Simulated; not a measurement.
# TmB2, PBE: a self-consistent calculation at fixed positions

Program: an electronic-structure code (development build), plane waves with its own PAW datasets. The cell is a known structure type with other elements put in, then strained and with its atoms displaced. It was generated, and needn't be a real material.

## Input

Lengths are in Å, energies in eV and positions fractional. Keys for the starting density, mixing and convergence are left out.

```yaml
crystal:
  lattice:
    - [1.614339, 2.899699, -0.000372]
    - [-1.634738, 2.911476, 0.016194]
    - [-0.017732, 0.009778, 3.521129]
  atoms:
    - { symbol: Tm, position: [0.988618, 0.994916, 0.030498] }
    - { symbol: B, position: [0.3199, 0.360136, 0.506342] }
    - { symbol: B, position: [0.677511, 0.656322, 0.508386] }
kpoints:
  mp_grid: { grid: [6, 6, 5], shift: [0.5, 0.5, 0.0] }
magnetization:
  spin_polarized: false
scf:
  occupations: { method: fermi_dirac }
  lower_state_search: "off"
hamiltonian:
  pseudopotentials: { kind: paw }
  xc: pbe
basis:
  ecutwfc: 420
```

## Result

- Free energy: -13224.1350 eV per cell, -4408.0450 eV per atom (its zero depends on the PAW datasets)
- Energy extrapolated to zero smearing: -13223.9714 eV per cell
- Valence electrons: 29
- k-points at the start of the run: 90
- Spin: not polarised

Electrons near each atom are the smooth valence density's integral over a sphere (radii in Å: Tm 1.40, B 1.15). The spheres may overlap, only waves up to 11 Å⁻¹ are summed, and the values aren't ionic charges.

| Atom | Electrons |
|---|---|
| Tm 1 | 21.26 |
| B 2 | 3.00 |
| B 3 | 2.99 |

Long-wave Fourier components of the smooth valence density, as its integral over the cell times exp(-iG·r), in electrons:

| h k l | d, Å | Re | Im |
|---|---|---|---|
| 0 0 1 | 3.521 | 13.4 | -3.14 |
| 1 1 0 | 2.905 | 14.1 | 1.66 |
| 0 1 0 | 2.844 | 13.6 | 0.57 |
| 1 0 0 | 2.827 | 14.0 | 1.08 |
| 1 1 1 | 2.247 | 13.5 | -1.19 |
| 1 1 -1 | 2.235 | 12.9 | 3.69 |
| 0 1 1 | 2.225 | 13.4 | -2.10 |
| 1 0 -1 | 2.211 | 12.8 | 3.31 |
| 0 1 -1 | 2.200 | 13.1 | 2.77 |
| 1 0 1 | 2.198 | 13.1 | -1.52 |
| 0 0 2 | 1.760 | 9.72 | -3.75 |
| 1 2 0 | 1.669 | 9.59 | 1.23 |
| 2 1 0 | 1.659 | 9.38 | 1.61 |
| 1 -1 0 | 1.624 | 9.23 | 0.37 |

This state isn't known to be the ground state.
